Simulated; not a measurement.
# PbOSr3, Hartree-Fock: a self-consistent calculation at fixed positions

Program: an electronic-structure code (development build), plane waves with its own PAW datasets. The cell is strained, with displaced atoms. It was generated, and needn't be a real material.

## Input

Lengths are in Å, energies in eV and positions fractional. Keys for the starting density, mixing and convergence are left out.

```yaml
crystal:
  lattice:
    - [5.109923, 0.01035, 0.021882]
    - [0.01035, 5.169429, 0.021003]
    - [0.021882, 0.021003, 5.150676]
  atoms:
    - { symbol: Pb, position: [0.005743, 0.994098, 0.002505] }
    - { symbol: O, position: [0.490986, 0.506401, 0.500555] }
    - { symbol: Sr, position: [0.999655, 0.499464, 0.505222] }
    - { symbol: Sr, position: [0.490646, 0.01324, 0.494493] }
    - { symbol: Sr, position: [0.499488, 0.508115, 0.998434] }
kpoints:
  mp_grid: { grid: [2, 2, 2], shift: [0, 0, 0] }
magnetization:
  spin_polarized: false
scf:
  occupations: { method: fermi_dirac }
hamiltonian:
  pseudopotentials: { kind: paw }
  xc: hf
basis:
  ecutwfc: 420
```

## Result

The hybrid ran on the mesh above. Its free energy and density were then corrected to a 4×4×4 mesh, by adding the change that a PBE run showed between the two meshes.

- Free energy: -22844.3989 eV per cell, -4568.8798 eV per atom (its zero depends on the PAW datasets)
- Valence electrons: 50
- k-points at the start of the run: 8
- Spin: not polarised

Electrons near each atom are the smooth valence density's integral over a sphere (radii in Å: Pb 1.40, O 0.95, Sr 1.40). The spheres may overlap, only waves up to 11 Å⁻¹ are summed, and the values aren't ionic charges.

| Atom | Electrons |
|---|---|
| Pb 1 | 12.23 |
| O 2 | 5.78 |
| Sr 3 | 7.99 |
| Sr 4 | 7.98 |
| Sr 5 | 7.99 |

Long-wave Fourier components of the smooth valence density, as the integral over the cell of the density times exp(-iG·r), in electrons:

| h k l | d, Å | Re | Im |
|---|---|---|---|
| 0 1 0 | 5.169 | -1.42 | 0.39 |
| 0 0 1 | 5.150 | -1.43 | -0.10 |
| 1 0 0 | 5.110 | -1.44 | -1.16 |
| 0 1 1 | 3.663 | 8.81 | 0.30 |
| 1 0 1 | 3.643 | 8.71 | 0.43 |
| 1 1 0 | 3.641 | 8.76 | -0.06 |
| 0 1 -1 | 3.634 | 8.78 | 1.48 |
| 1 -1 0 | 3.627 | 8.73 | -0.63 |
| 1 0 -1 | 3.612 | 8.67 | 0.11 |
| 1 1 1 | 2.990 | 16.5 | -0.42 |
| 1 -1 1 | 2.966 | 16.2 | -0.16 |
| 1 -1 -1 | 2.965 | 16.3 | -0.06 |
| 1 1 -1 | 2.957 | 16.2 | -0.33 |
| 0 2 0 | 2.585 | 21.6 | -0.87 |

This state isn't known to be the ground state.
